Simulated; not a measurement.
# Rb2Br6Ag2, r2SCAN: a self-consistent calculation at fixed positions

Program: an electronic-structure code (development build), plane waves with its own PAW datasets. The cell is a known structure type with other elements put in, then strained and with its atoms displaced. It was generated, and needn't be a real material.

## Input

Lengths are in Å, energies in eV and positions fractional. Keys for the starting density, mixing and convergence are left out.

```yaml
crystal:
  lattice:
    - [7.617542, 0.014279, -0.008474]
    - [-3.796405, 6.727771, 0.001137]
    - [-0.00725, -0.003063, 6.564171]
  atoms:
    - { symbol: Rb, position: [0.645284, 0.331673, 0.229738] }
    - { symbol: Rb, position: [0.30763, 0.644115, 0.747701] }
    - { symbol: Br, position: [0.19275, 0.816979, 0.23965] }
    - { symbol: Br, position: [0.334452, 0.163323, 0.734728] }
    - { symbol: Br, position: [0.193663, 0.353171, 0.256023] }
    - { symbol: Br, position: [0.810426, 0.123409, 0.732358] }
    - { symbol: Br, position: [0.655947, 0.828269, 0.251045] }
    - { symbol: Br, position: [0.803865, 0.667085, 0.762615] }
    - { symbol: Ag, position: [0.973185, 0.984481, 0.007401] }
    - { symbol: Ag, position: [0.977032, 0.96489, 0.507697] }
kpoints:
  mp_grid: { grid: [3, 3, 3], shift: [0.0, 0.0, 0.0] }
magnetization:
  spin_polarized: false
scf:
  occupations: { method: fermi_dirac }
  lower_state_search: "off"
hamiltonian:
  pseudopotentials: { kind: paw }
  xc: r2scan
basis:
  ecutwfc: 500
```

## Result

- Free energy: -38530.5219 eV per cell, -3853.0522 eV per atom (its zero depends on the PAW datasets)
- Energy extrapolated to zero smearing: -38530.4041 eV per cell
- Valence electrons: 98
- k-points at the start of the run: 14
- Spin: not polarised

Electrons near each atom are the smooth valence density's integral over a sphere (radii in Å: Rb 1.40, Br 1.40, Ag 1.40). The spheres may overlap, only waves up to 11 Å⁻¹ are summed, and the values aren't ionic charges.

| Atom | Electrons |
|---|---|
| Rb 1 | 7.43 |
| Rb 2 | 7.43 |
| Br 3 | 5.99 |
| Br 4 | 6.01 |
| Br 5 | 6.00 |
| Br 6 | 6.07 |
| Br 7 | 6.05 |
| Br 8 | 6.09 |
| Ag 9 | 17.87 |
| Ag 10 | 17.89 |

Long-wave Fourier components of the smooth valence density, as its integral over the cell times exp(-iG·r), in electrons:

| h k l | d, Å | Re | Im |
|---|---|---|---|
| 0 1 0 | 6.735 | 31.9 | 6.63 |
| 1 0 0 | 6.641 | 28.9 | 4.00 |
| 1 -1 0 | 6.620 | 33.8 | 1.24 |
| 0 0 1 | 6.564 | 0.20 | 0.01 |
| 0 1 -1 | 4.703 | 1.46 | -2.58 |
| 0 1 1 | 4.699 | -2.71 | 0.34 |
| 1 0 -1 | 4.674 | -0.84 | -0.62 |
| 1 -1 -1 | 4.665 | 1.97 | -0.68 |
| 1 0 1 | 4.663 | 0.33 | 3.02 |
| 1 -1 1 | 4.658 | -2.65 | 2.10 |
| 1 1 0 | 3.874 | 29.6 | 12.9 |
| 1 -2 0 | 3.862 | 31.4 | -2.89 |
| 2 -1 0 | 3.809 | 30.6 | 8.76 |
| 0 2 0 | 3.367 | 13.5 | 7.21 |

This state isn't known to be the ground state.
